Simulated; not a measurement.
# NbO6Ba2Tb, PBE: a self-consistent calculation at fixed positions

Program: an electronic-structure code (development build), plane waves with its own PAW datasets. The cell is strained, with displaced atoms. It was generated, and needn't be a real material.

## Input

Lengths are in Å, energies in eV and positions fractional. Keys for the starting density, mixing and convergence are left out.

```yaml
crystal:
  lattice:
    - [0.004298, 6.14332, 0.004411]
    - [6.126703, 0.004298, -0.003797]
    - [3.068191, 3.070683, -4.354047]
  atoms:
    - { symbol: Nb, position: [0.478022, 0.511333, 0.024858] }
    - { symbol: O, position: [0.294868, 0.223917, 0.013194] }
    - { symbol: O, position: [0.271659, 0.716225, 0.992422] }
    - { symbol: O, position: [0.676608, 0.742124, 0.010694] }
    - { symbol: O, position: [0.759606, 0.301791, 0.004479] }
    - { symbol: Ba, position: [0.719981, 0.193448, 0.531456] }
    - { symbol: Ba, position: [0.206708, 0.71137, 0.532698] }
    - { symbol: O, position: [0.279531, 0.254514, 0.471587] }
    - { symbol: O, position: [0.722484, 0.682745, 0.573173] }
    - { symbol: Tb, position: [0.016886, 0.012212, 0.996416] }
kpoints:
  mp_grid: { grid: [4, 4, 4], shift: [0.5, 0.0, 0.0] }
magnetization:
  spin_polarized: false
scf:
  occupations: { method: fermi_dirac }
  lower_state_search: "off"
hamiltonian:
  pseudopotentials: { kind: paw }
  xc: pbe
basis:
  ecutwfc: 420
```

## Result

- Free energy: -29808.0984 eV per cell, -2980.8098 eV per atom (its zero depends on the PAW datasets)
- Energy extrapolated to zero smearing: -29807.6439 eV per cell
- Valence electrons: 88
- k-points at the start of the run: 32
- Spin: not polarised

Electrons near each atom are the smooth valence density's integral over a sphere (radii in Å: Nb 1.40, O 0.95, Ba 1.40, Tb 1.40). The spheres may overlap, only waves up to 11 Å⁻¹ are summed, and the values aren't ionic charges.

| Atom | Electrons |
|---|---|
| Nb 1 | 12.55 |
| O 2 | 5.65 |
| O 3 | 5.80 |
| O 4 | 5.77 |
| O 5 | 5.63 |
| Ba 6 | 7.35 |
| Ba 7 | 7.35 |
| O 8 | 5.70 |
| O 9 | 5.65 |
| Tb 10 | 16.89 |

Long-wave Fourier components of the smooth valence density, as its integral over the cell times exp(-iG·r), in electrons:

| h k l | d, Å | Re | Im |
|---|---|---|---|
| 1 0 0 | 5.023 | -0.34 | -3.07 |
| 1 0 1 | 5.017 | -0.62 | -0.94 |
| 0 1 1 | 5.014 | 1.20 | 1.22 |
| 0 1 0 | 5.008 | 1.50 | -0.63 |
| 0 0 1 | 4.354 | 23.6 | 1.95 |
| 1 1 1 | 4.341 | 23.3 | -9.05 |
| 1 -1 0 | 4.335 | 22.0 | 0.29 |
| 1 -1 -1 | 3.075 | 16.1 | 4.30 |
| 1 1 0 | 3.075 | 16.5 | -2.86 |
| 1 1 2 | 3.074 | 16.4 | -3.20 |
| 2 0 1 | 3.072 | 18.6 | 0.02 |
| 1 -1 1 | 3.069 | 16.7 | 0.84 |
| 0 2 1 | 3.063 | 16.8 | 0.99 |
| 1 0 -1 | 2.626 | 5.08 | -2.98 |

This state isn't known to be the ground state.
